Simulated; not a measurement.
# TiCoSn, a composed functional: a self-consistent calculation at fixed positions

Program: an electronic-structure code (development build), plane waves with its own PAW datasets. The cell is strained, with displaced atoms. It was generated, and needn't be a real material.

## Input

Lengths are in Å, energies in eV and positions fractional. Keys for the starting density, mixing and convergence are left out.

```yaml
crystal:
  lattice:
    - [0.06798, 2.916923, 2.95523]
    - [3.05041, -0.01032, 3.033529]
    - [2.969937, 2.914749, 0.070154]
  atoms:
    - { symbol: Ti, position: [0.25041, 0.254822, 0.236112], spin: 1.0 }
    - { symbol: Co, position: [0.996106, 0.006902, 0.9987], spin: 3.0 }
    - { symbol: Sn, position: [0.512498, 0.497882, 0.506843] }
kpoints:
  mp_grid: { grid: [5, 5, 5], shift: [0, 0, 0] }
magnetization:
  spin_polarized: true
scf:
  occupations: { method: gaussian, width: 0.0105 }
hamiltonian:
  pseudopotentials: { kind: paw }
  xc:
    exchange: pbe
    correlation: pbe
    exx: { coeff: 0.452, omega: 0.295 }
basis:
  ecutwfc: 420
```

## Result

- Free energy: -13652.7343 eV per cell, -4550.9114 eV per atom (its zero depends on the PAW datasets)
- Energy extrapolated to zero smearing: -13652.7342 eV per cell
- Valence electrons: 43
- k-points at the start of the run: 63
- Spin: collinear
- Total spin moment of the cell: about 1.9 μB

Electrons near each atom are the smooth valence density's integral over a sphere (radii in Å: Ti 1.40, Co 1.39, Sn 1.40). The spheres may overlap, only waves up to 11 Å⁻¹ are summed, and the values aren't ionic charges. The spin moments are the program's own, from other spheres that don't overlap.

| Atom | Electrons | Spin moment, μB |
|---|---|---|
| Ti 1 | 11.33 | -0.04 |
| Co 2 | 16.58 | 2.00 |
| Sn 3 | 12.78 | 0.00 |

Long-wave Fourier components of the smooth valence density, as its integral over the cell times exp(-iG·r), in electrons:

| h k l | d, Å | Re | Im |
|---|---|---|---|
| 0 1 0 | 3.472 | 3.98 | -8.73 |
| 1 1 1 | 3.456 | 3.85 | 8.84 |
| 1 0 0 | 3.353 | 4.30 | -6.76 |
| 0 0 1 | 3.350 | 5.00 | -7.26 |
| 0 1 1 | 2.973 | 13.5 | -1.10 |
| 1 1 0 | 2.957 | 13.4 | -0.53 |
| 1 0 1 | 2.921 | 13.3 | -1.17 |
| 1 2 1 | 2.151 | 21.2 | -0.97 |
| 1 -1 0 | 2.088 | 20.5 | 0.31 |
| 0 1 -1 | 2.081 | 20.4 | -0.79 |
| 1 1 2 | 2.079 | 20.3 | -0.15 |
| 2 1 1 | 2.075 | 20.3 | -0.62 |
| 1 0 -1 | 2.046 | 20.0 | -0.46 |
| 0 2 1 | 1.817 | 4.15 | 3.53 |

This state isn't known to be the ground state.
